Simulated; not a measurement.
# Lu6Os2C8, revPBE: a self-consistent calculation at fixed positions

Program: an electronic-structure code (development build), plane waves with its own PAW datasets. The cell is a known structure type with other elements put in, then strained and with its atoms displaced. It was generated, and needn't be a real material.

## Input

Lengths are in Å, energies in eV and positions fractional. Keys for the starting density, mixing and convergence are left out.

```yaml
crystal:
  lattice:
    - [0.092646, 4.605239, 0.062825]
    - [6.552969, -2.170485, -0.264144]
    - [2.017706, -0.054254, -6.797212]
  atoms:
    - { symbol: Lu, position: [0.507649, 0.003667, 0.991664], spin: 0.0 }
    - { symbol: Lu, position: [0.506863, 0.001161, 0.495413], spin: 0.0 }
    - { symbol: Lu, position: [0.186296, 0.398553, 0.899344], spin: 0.0 }
    - { symbol: Lu, position: [0.809192, 0.626928, 0.095998], spin: 0.0 }
    - { symbol: Lu, position: [0.208199, 0.370095, 0.409103], spin: 0.0 }
    - { symbol: Lu, position: [0.788052, 0.61274, 0.597536], spin: 0.0 }
    - { symbol: Os, position: [0.977592, 0.998905, 0.747866], spin: 2.0 }
    - { symbol: Os, position: [0.986246, 0.996954, 0.262677], spin: 2.0 }
    - { symbol: C, position: [0.794733, 0.249009, 0.6844], spin: 0.0 }
    - { symbol: C, position: [0.551711, 0.737029, 0.308143], spin: 0.0 }
    - { symbol: C, position: [0.188837, 0.735406, 0.323932], spin: 0.0 }
    - { symbol: C, position: [0.45351, 0.260259, 0.687738], spin: 0.0 }
    - { symbol: C, position: [0.537798, 0.732241, 0.825556], spin: 0.0 }
    - { symbol: C, position: [0.798714, 0.266985, 0.184612], spin: 0.0 }
    - { symbol: C, position: [0.467377, 0.262527, 0.20256], spin: 0.0 }
    - { symbol: C, position: [0.194748, 0.723956, 0.817146], spin: 0.0 }
kpoints:
  mp_grid: { grid: [4, 3, 3], shift: [0.0, 0.0, 0.5] }
magnetization:
  spin_polarized: true
scf:
  occupations: { method: fermi_dirac }
hamiltonian:
  pseudopotentials: { kind: paw }
  xc: revpbe
basis:
  ecutwfc: 420
```

## Result

- Free energy: -113252.1073 eV per cell, -7078.2567 eV per atom (its zero depends on the PAW datasets)
- Energy extrapolated to zero smearing: -113252.0323 eV per cell
- Valence electrons: 214
- k-points at the start of the run: 19
- Spin: collinear, with every site's spin moment under 0.01 μB

Electrons near each atom are the smooth valence density's integral over a sphere (radii in Å: Lu 1.40, Os 1.40, C 1.06). The spheres may overlap, only waves up to 11 Å⁻¹ are summed, and the values aren't ionic charges.

| Atom | Electrons |
|---|---|
| Lu 1 | 23.19 |
| Lu 2 | 23.27 |
| Lu 3 | 23.31 |
| Lu 4 | 23.30 |
| Lu 5 | 23.29 |
| Lu 6 | 23.26 |
| Os 7 | 15.11 |
| Os 8 | 15.06 |
| C 9 | 4.01 |
| C 10 | 3.91 |
| C 11 | 3.83 |
| C 12 | 3.97 |
| C 13 | 4.03 |
| C 14 | 4.02 |
| C 15 | 4.02 |
| C 16 | 4.00 |

Long-wave Fourier components of the smooth valence density, as its integral over the cell times exp(-iG·r), in electrons:

| h k l | d, Å | Re | Im |
|---|---|---|---|
| 0 0 1 | 6.720 | -2.12 | 1.68 |
| 0 1 0 | 6.255 | 4.00 | 0.60 |
| 0 1 1 | 5.544 | -2.16 | 1.82 |
| 1 0 0 | 4.385 | 0.85 | 5.31 |
| 1 -1 0 | 4.254 | 8.64 | 3.95 |
| 0 1 -1 | 3.988 | -1.89 | 6.19 |
| 1 -1 -1 | 3.837 | -2.94 | 4.19 |
| 1 0 1 | 3.822 | 2.54 | 1.03 |
| 1 0 -1 | 3.539 | 2.94 | 1.01 |
| 0 1 2 | 3.454 | 29.8 | 3.43 |
| 1 -1 1 | 3.393 | -9.58 | -1.62 |
| 0 0 2 | 3.360 | 27.9 | 4.90 |
| 0 2 1 | 3.261 | 2.65 | 4.05 |
| 1 1 0 | 3.164 | -71.1 | 5.48 |

This state isn't known to be the ground state.
